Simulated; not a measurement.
# Pt3Bi3Gd3, PBE: a self-consistent calculation at fixed positions

Program: an electronic-structure code (development build), plane waves with its own PAW datasets. The cell is a known structure type with other elements put in, then strained and with its atoms displaced. It was generated, and needn't be a real material.

## Input

Lengths are in Å, energies in eV and positions fractional. Keys for the starting density, mixing and convergence are left out.

```yaml
crystal:
  lattice:
    - [3.90475, 6.420009, -0.070255]
    - [-4.022663, 6.488086, -0.055431]
    - [-0.007667, -0.037533, 4.061847]
  atoms:
    - { symbol: Pt, position: [0.983595, 0.010914, 0.52484] }
    - { symbol: Bi, position: [0.263028, 0.80246, 0.016228] }
    - { symbol: Bi, position: [0.776184, 0.039415, 0.036501] }
    - { symbol: Bi, position: [0.044366, 0.241519, 0.888951] }
    - { symbol: Gd, position: [0.624393, 0.390696, 0.575111] }
    - { symbol: Gd, position: [0.392957, 0.004469, 0.657264] }
    - { symbol: Gd, position: [0.983294, 0.584573, 0.50656] }
    - { symbol: Pt, position: [0.30759, 0.357996, 0.07098] }
    - { symbol: Pt, position: [0.67679, 0.651066, 0.023146] }
kpoints:
  mp_grid: { grid: [3, 3, 5], shift: [0.0, 0.5, 0.0] }
magnetization:
  spin_polarized: false
scf:
  occupations: { method: fermi_dirac }
  lower_state_search: "off"
hamiltonian:
  pseudopotentials: { kind: paw }
  xc: pbe
basis:
  ecutwfc: 420
```

## Result

- Free energy: -102736.1670 eV per cell, -11415.1297 eV per atom (its zero depends on the PAW datasets)
- Energy extrapolated to zero smearing: -102734.9290 eV per cell
- Valence electrons: 153
- k-points at the start of the run: 23
- Spin: not polarised

Electrons near each atom are the smooth valence density's integral over a sphere (radii in Å: Pt 1.40, Bi 1.40, Gd 1.40). The spheres may overlap, only waves up to 11 Å⁻¹ are summed, and the values aren't ionic charges.

| Atom | Electrons |
|---|---|
| Pt 1 | 17.51 |
| Bi 2 | 13.10 |
| Bi 3 | 13.19 |
| Bi 4 | 13.34 |
| Gd 5 | 15.94 |
| Gd 6 | 16.18 |
| Gd 7 | 15.93 |
| Pt 8 | 17.00 |
| Pt 9 | 17.02 |

Long-wave Fourier components of the smooth valence density, as the integral over the cell of the density times exp(-iG·r), in electrons:

| h k l | d, Å | Re | Im |
|---|---|---|---|
| 0 1 0 | 6.808 | 3.92 | -6.90 |
| 1 0 0 | 6.701 | 8.77 | 0.25 |
| 1 1 0 | 6.452 | 3.13 | -10.1 |
| 0 0 1 | 4.061 | 8.77 | 14.9 |
| 1 -1 0 | 3.963 | 12.9 | -7.30 |
| 1 2 0 | 3.809 | 28.6 | -8.53 |
| 2 1 0 | 3.753 | 4.46 | 17.4 |
| 0 1 -1 | 3.498 | -9.61 | -7.21 |
| 1 0 -1 | 3.494 | -14.9 | -6.43 |
| 0 1 1 | 3.478 | 4.66 | 12.1 |
| 1 1 -1 | 3.467 | -24.3 | -3.26 |
| 1 0 1 | 3.453 | -11.7 | -8.60 |
| 1 1 1 | 3.408 | 8.57 | -4.35 |
| 0 2 0 | 3.404 | 17.0 | -0.38 |

This state isn't known to be the ground state. Spin polarisation was switched off, and a magnetic state may lie much lower.
